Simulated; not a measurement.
# Mg2Fe4O8Se, a composed functional: a self-consistent calculation at fixed positions

Program: an electronic-structure code (development build), plane waves with its own PAW datasets. The cell is a crystal's, with a point defect. It was generated, and needn't be a real material.

## Input

Lengths are in Å, energies in eV and positions fractional. Keys for the starting density, mixing and convergence are left out.

```yaml
crystal:
  lattice:
    - [-0.04187, 4.293575, 4.440465]
    - [4.372728, -0.159246, 4.557841]
    - [4.340455, 4.378678, -0.126973]
  atoms:
    - { symbol: Mg, position: [9.5e-05, 0.009165, 0.002665] }
    - { symbol: Mg, position: [0.226628, 0.264705, 0.275747] }
    - { symbol: Fe, position: [0.637412, 0.608592, 0.628011] }
    - { symbol: Fe, position: [0.117431, 0.614706, 0.631203] }
    - { symbol: Fe, position: [0.627211, 0.621551, 0.124942] }
    - { symbol: Fe, position: [0.649874, 0.112406, 0.605382] }
    - { symbol: O, position: [0.35697, 0.370491, 0.388791] }
    - { symbol: O, position: [0.370601, 0.873418, 0.885452] }
    - { symbol: O, position: [0.384514, 0.383333, 0.847528] }
    - { symbol: O, position: [0.890913, 0.328868, 0.873851] }
    - { symbol: O, position: [0.866246, 0.389031, 0.378683] }
    - { symbol: O, position: [0.864826, 0.86433, 0.866387] }
    - { symbol: O, position: [0.386267, 0.872547, 0.372422] }
    - { symbol: O, position: [0.880573, 0.868827, 0.366289] }
    - { symbol: Se, position: [0.081978, 0.612628, 0.311144] }
kpoints:
  mp_grid: { grid: [4, 4, 4], shift: [0.0, 0.0, 0.0] }
magnetization:
  spin_polarized: false
scf:
  occupations: { method: fermi_dirac }
  lower_state_search: "off"
hamiltonian:
  pseudopotentials: { kind: paw }
  xc: { exchange: r2scan, correlation: pbesol }
total_charge: -2
basis:
  ecutwfc: 500
```

## Result

- Free energy: -31825.6161 eV per cell, -2121.7077 eV per atom (its zero depends on the PAW datasets)
- Energy extrapolated to zero smearing: -31825.5214 eV per cell
- Valence electrons: 150
- k-points at the start of the run: 36
- Spin: not polarised

Electrons near each atom are the smooth valence density's integral over a sphere (radii in Å: Mg 1.40, Fe 1.40, O 0.95, Se 1.40). The spheres may overlap, only waves up to 11 Å⁻¹ are summed, and the values aren't ionic charges.

| Atom | Electrons |
|---|---|
| Mg 1 | 10.84 |
| Mg 2 | 10.87 |
| Fe 3 | 15.53 |
| Fe 4 | 15.91 |
| Fe 5 | 15.33 |
| Fe 6 | 15.36 |
| O 7 | 5.97 |
| O 8 | 5.69 |
| O 9 | 5.64 |
| O 10 | 5.75 |
| O 11 | 5.79 |
| O 12 | 5.68 |
| O 13 | 5.65 |
| O 14 | 6.16 |
| Se 15 | 17.86 |

Long-wave Fourier components of the smooth valence density, as its integral over the cell times exp(-iG·r), in electrons:

| h k l | d, Å | Re | Im |
|---|---|---|---|
| 0 1 0 | 5.255 | -23.3 | 18.6 |
| 0 0 1 | 5.202 | -18.9 | -1.14 |
| 1 0 0 | 5.078 | 5.01 | 7.15 |
| 1 1 1 | 5.012 | 4.93 | -12.8 |
| 1 1 0 | 4.558 | -4.63 | 11.0 |
| 1 0 1 | 4.410 | -11.2 | -8.03 |
| 0 1 1 | 4.377 | 13.7 | 7.46 |
| 0 1 -1 | 3.259 | 11.1 | -7.17 |
| 1 0 -1 | 3.161 | 15.2 | 9.31 |
| 1 2 1 | 3.152 | 6.57 | 0.36 |
| 1 -1 0 | 3.133 | 3.30 | 1.92 |
| 2 1 1 | 3.087 | 24.0 | -9.90 |
| 1 1 2 | 3.081 | 9.84 | -12.6 |
| 1 2 0 | 2.774 | 17.8 | 9.71 |

This state isn't known to be the ground state.
